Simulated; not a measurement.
# Bi2Na6, r2SCAN: a self-consistent calculation at fixed positions

Program: an electronic-structure code (development build), plane waves with its own PAW datasets. The cell is strained, with displaced atoms. It was generated, and needn't be a real material.

## Input

Lengths are in Å, energies in eV and positions fractional. Keys for the starting density, mixing and convergence are left out.

```yaml
crystal:
  lattice:
    - [5.436472, -0.097073, -0.064854]
    - [-2.802304, 4.857801, 0.006542]
    - [-0.114935, -0.052971, 10.066499]
  atoms:
    - { symbol: Bi, position: [0.335757, 0.626094, 0.243358] }
    - { symbol: Bi, position: [0.704339, 0.358721, 0.758142] }
    - { symbol: Na, position: [0.002884, 0.020449, 0.276722] }
    - { symbol: Na, position: [0.018178, 0.018752, 0.725828] }
    - { symbol: Na, position: [0.296874, 0.659648, 0.585686] }
    - { symbol: Na, position: [0.661433, 0.347498, 0.100885] }
    - { symbol: Na, position: [0.375979, 0.682272, 0.929763] }
    - { symbol: Na, position: [0.690325, 0.369429, 0.431474] }
kpoints:
  mp_grid: { grid: [4, 4, 2], shift: [0.0, 0.0, 0.5] }
magnetization:
  spin_polarized: false
scf:
  occupations: { method: fermi_dirac }
  lower_state_search: "off"
hamiltonian:
  pseudopotentials: { kind: paw }
  xc: r2scan
basis:
  ecutwfc: 500
```

## Result

- Free energy: -33757.4830 eV per cell, -4219.6854 eV per atom (its zero depends on the PAW datasets)
- Energy extrapolated to zero smearing: -33757.4802 eV per cell
- Valence electrons: 84
- k-points at the start of the run: 16
- Spin: not polarised

Electrons near each atom are the smooth valence density's integral over a sphere (radii in Å: Bi 1.40, Na 1.40). The spheres may overlap, only waves up to 11 Å⁻¹ are summed, and the values aren't ionic charges.

| Atom | Electrons |
|---|---|
| Bi 1 | 12.94 |
| Bi 2 | 12.92 |
| Na 3 | 8.27 |
| Na 4 | 8.25 |
| Na 5 | 8.21 |
| Na 6 | 8.20 |
| Na 7 | 8.19 |
| Na 8 | 8.21 |

Long-wave Fourier components of the smooth valence density, as the integral over the cell of the density times exp(-iG·r), in electrons:

| h k l | d, Å | Re | Im |
|---|---|---|---|
| 0 0 1 | 10.064 | -1.91 | -0.57 |
| 0 0 2 | 5.032 | -22.6 | -1.92 |
| 0 1 0 | 4.807 | -17.3 | -1.07 |
| 1 -1 0 | 4.803 | -8.17 | 1.60 |
| 1 0 0 | 4.660 | -8.39 | 1.06 |
| 1 -1 -1 | 4.361 | -8.00 | 5.82 |
| 0 1 -1 | 4.357 | -5.32 | -1.15 |
| 0 1 1 | 4.319 | 2.91 | 3.09 |
| 1 -1 1 | 4.309 | 7.14 | -1.99 |
| 1 0 -1 | 4.270 | 0.06 | -2.11 |
| 1 0 1 | 4.187 | -12.5 | 3.00 |
| 1 -1 -2 | 3.501 | -11.9 | -3.77 |
| 0 1 -2 | 3.495 | -9.01 | 2.54 |
| 1 0 -2 | 3.464 | -9.88 | -0.17 |

This state isn't known to be the ground state.
